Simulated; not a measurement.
# W4Si2O8, PBE: a self-consistent calculation at fixed positions

Program: an electronic-structure code (development build), plane waves with its own PAW datasets. The cell is a known structure type with other elements put in, then strained and with its atoms displaced. It was generated, and needn't be a real material.

## Input

Lengths are in Å, energies in eV and positions fractional. Keys for the starting density, mixing and convergence are left out.

```yaml
crystal:
  lattice:
    - [-2.945339, -0.013381, 5.081926]
    - [3.030518, -0.003535, 5.132586]
    - [2.997571, 5.838015, 0.015478]
  atoms:
    - { symbol: W, position: [0.4877, 0.486096, 0.23426] }
    - { symbol: W, position: [0.791291, 0.752479, 0.25671] }
    - { symbol: W, position: [0.503863, 0.520762, 0.759811] }
    - { symbol: W, position: [0.227643, 0.229524, 0.745281] }
    - { symbol: Si, position: [0.11911, 0.13537, 0.249783] }
    - { symbol: Si, position: [0.879419, 0.847647, 0.756521] }
    - { symbol: O, position: [0.328367, 0.130817, 0.10481] }
    - { symbol: O, position: [0.127561, 0.343258, 0.404605] }
    - { symbol: O, position: [0.25256, 0.76797, 0.388183] }
    - { symbol: O, position: [0.748603, 0.283655, 0.085586] }
    - { symbol: O, position: [0.678933, 0.88087, 0.897393] }
    - { symbol: O, position: [0.904345, 0.645604, 0.610415] }
    - { symbol: O, position: [0.731302, 0.208976, 0.615267] }
    - { symbol: O, position: [0.222449, 0.725662, 0.895255] }
kpoints:
  mp_grid: { grid: [4, 4, 3], shift: [0.0, 0.0, 0.5] }
magnetization:
  spin_polarized: false
scf:
  occupations: { method: fermi_dirac }
  lower_state_search: "off"
hamiltonian:
  pseudopotentials: { kind: paw }
  xc: pbe
basis:
  ecutwfc: 420
```

## Result

- Free energy: -47342.3492 eV per cell, -3381.5964 eV per atom (its zero depends on the PAW datasets)
- Energy extrapolated to zero smearing: -47342.1871 eV per cell
- Valence electrons: 112
- k-points at the start of the run: 26
- Spin: not polarised

Electrons near each atom are the smooth valence density's integral over a sphere (radii in Å: W 1.40, Si 1.40, O 0.95). The spheres may overlap, only waves up to 11 Å⁻¹ are summed, and the values aren't ionic charges.

| Atom | Electrons |
|---|---|
| W 1 | 12.39 |
| W 2 | 12.40 |
| W 3 | 12.49 |
| W 4 | 12.46 |
| Si 5 | 5.03 |
| Si 6 | 6.27 |
| O 7 | 5.76 |
| O 8 | 5.82 |
| O 9 | 5.70 |
| O 10 | 5.83 |
| O 11 | 5.85 |
| O 12 | 5.86 |
| O 13 | 5.71 |
| O 14 | 5.87 |

Long-wave Fourier components of the smooth valence density, as its integral over the cell times exp(-iG·r), in electrons:

| h k l | d, Å | Re | Im |
|---|---|---|---|
| 0 0 1 | 5.833 | 1.85 | 1.05 |
| 1 1 0 | 5.107 | 0.21 | 3.37 |
| 0 1 1 | 4.748 | 12.6 | 1.06 |
| 0 1 0 | 4.744 | -15.3 | 0.41 |
| 1 0 -1 | 4.696 | -16.5 | 1.50 |
| 1 0 0 | 4.681 | -10.2 | -1.40 |
| 1 1 -1 | 3.849 | 5.07 | -0.40 |
| 1 1 1 | 3.836 | 0.70 | -0.33 |
| 0 1 2 | 3.115 | -4.80 | -1.26 |
| 0 1 -1 | 3.111 | 0.64 | -1.36 |
| 1 0 -2 | 3.104 | -1.98 | -0.61 |
| 1 0 1 | 3.090 | -5.18 | 1.17 |
| 1 -1 -1 | 2.988 | 5.24 | 0.12 |
| 0 0 2 | 2.917 | -21.2 | -0.20 |

This state isn't known to be the ground state.
